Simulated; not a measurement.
# Ce4I4Br4, r2SCAN: a self-consistent calculation at fixed positions

Program: an electronic-structure code (development build), plane waves with its own PAW datasets. The cell is a known structure type with other elements put in, at an estimated volume. It was generated, and needn't be a real material.

## Input

Lengths are in Å, energies in eV and positions fractional. Keys for the starting density, mixing and convergence are left out.

```yaml
crystal:
  lattice:
    - [8.45511, 0.0, 0.0]
    - [0.0, 4.787287, 0.0]
    - [0.0, 0.0, 9.895922]
  atoms:
    - { symbol: Ce, position: [0.72653, 0.75, 0.37198] }
    - { symbol: Ce, position: [0.77347, 0.25, 0.87198] }
    - { symbol: Ce, position: [0.22653, 0.75, 0.12802] }
    - { symbol: Ce, position: [0.27347, 0.25, 0.62802] }
    - { symbol: I, position: [0.02693, 0.25, 0.33271] }
    - { symbol: I, position: [0.47307, 0.75, 0.83271] }
    - { symbol: I, position: [0.52693, 0.25, 0.16729] }
    - { symbol: I, position: [0.97307, 0.75, 0.66729] }
    - { symbol: Br, position: [0.6442, 0.25, 0.5642] }
    - { symbol: Br, position: [0.8558, 0.75, 0.0642] }
    - { symbol: Br, position: [0.1442, 0.25, 0.9358] }
    - { symbol: Br, position: [0.3558, 0.75, 0.4358] }
kpoints:
  mp_grid: { grid: [2, 4, 2], shift: [0.0, 0.0, 0.0] }
magnetization:
  spin_polarized: false
scf:
  occupations: { method: fermi_dirac }
hamiltonian:
  pseudopotentials: { kind: paw }
  xc: r2scan
basis:
  ecutwfc: 500
```

## Result

- Free energy: -67660.1465 eV per cell, -5638.3455 eV per atom (its zero depends on the PAW datasets)
- Energy extrapolated to zero smearing: -67659.4400 eV per cell
- Valence electrons: 144
- k-points at the start of the run: 12 (the crystal's symmetry wasn't imposed)
- Spin: not polarised

Electrons near each atom are the smooth valence density's integral over a sphere (radii in Å: Ce 1.40, I 1.40, Br 1.40). The spheres may overlap, only waves up to 11 Å⁻¹ are summed, and the values aren't ionic charges.

| Atom | Electrons |
|---|---|
| Ce 1 | 9.27 |
| Ce 2 | 9.27 |
| Ce 3 | 9.27 |
| Ce 4 | 9.27 |
| I 5 | 15.12 |
| I 6 | 15.12 |
| I 7 | 15.12 |
| I 8 | 15.12 |
| Br 9 | 6.16 |
| Br 10 | 6.16 |
| Br 11 | 6.16 |
| Br 12 | 6.16 |

Long-wave Fourier components of the smooth valence density, as its integral over the cell times exp(-iG·r), in electrons:

| h k l | d, Å | Re | Im |
|---|---|---|---|
| 1 0 1 | 6.428 | -12.3 | 0.00 |
| 1 0 -1 | 6.428 | -12.3 | 0.00 |
| 0 0 2 | 4.948 | -15.1 | 0.00 |
| 0 1 1 | 4.309 | -17.1 | 0.00 |
| 0 1 -1 | 4.309 | 17.1 | 0.00 |
| 1 0 2 | 4.271 | -10.3 | 0.00 |
| 1 0 -2 | 4.271 | 10.3 | 0.00 |
| 2 0 0 | 4.228 | 17.2 | 0.00 |
| 2 0 1 | 3.888 | -13.2 | 0.00 |
| 2 0 -1 | 3.888 | 13.2 | 0.00 |
| 1 1 1 | 3.840 | 9.63 | -0.01 |
| 1 1 -1 | 3.840 | 9.63 | -0.01 |
| 1 -1 1 | 3.840 | -9.63 | -0.01 |
| 1 -1 -1 | 3.840 | -9.63 | -0.01 |

This state isn't known to be the ground state.
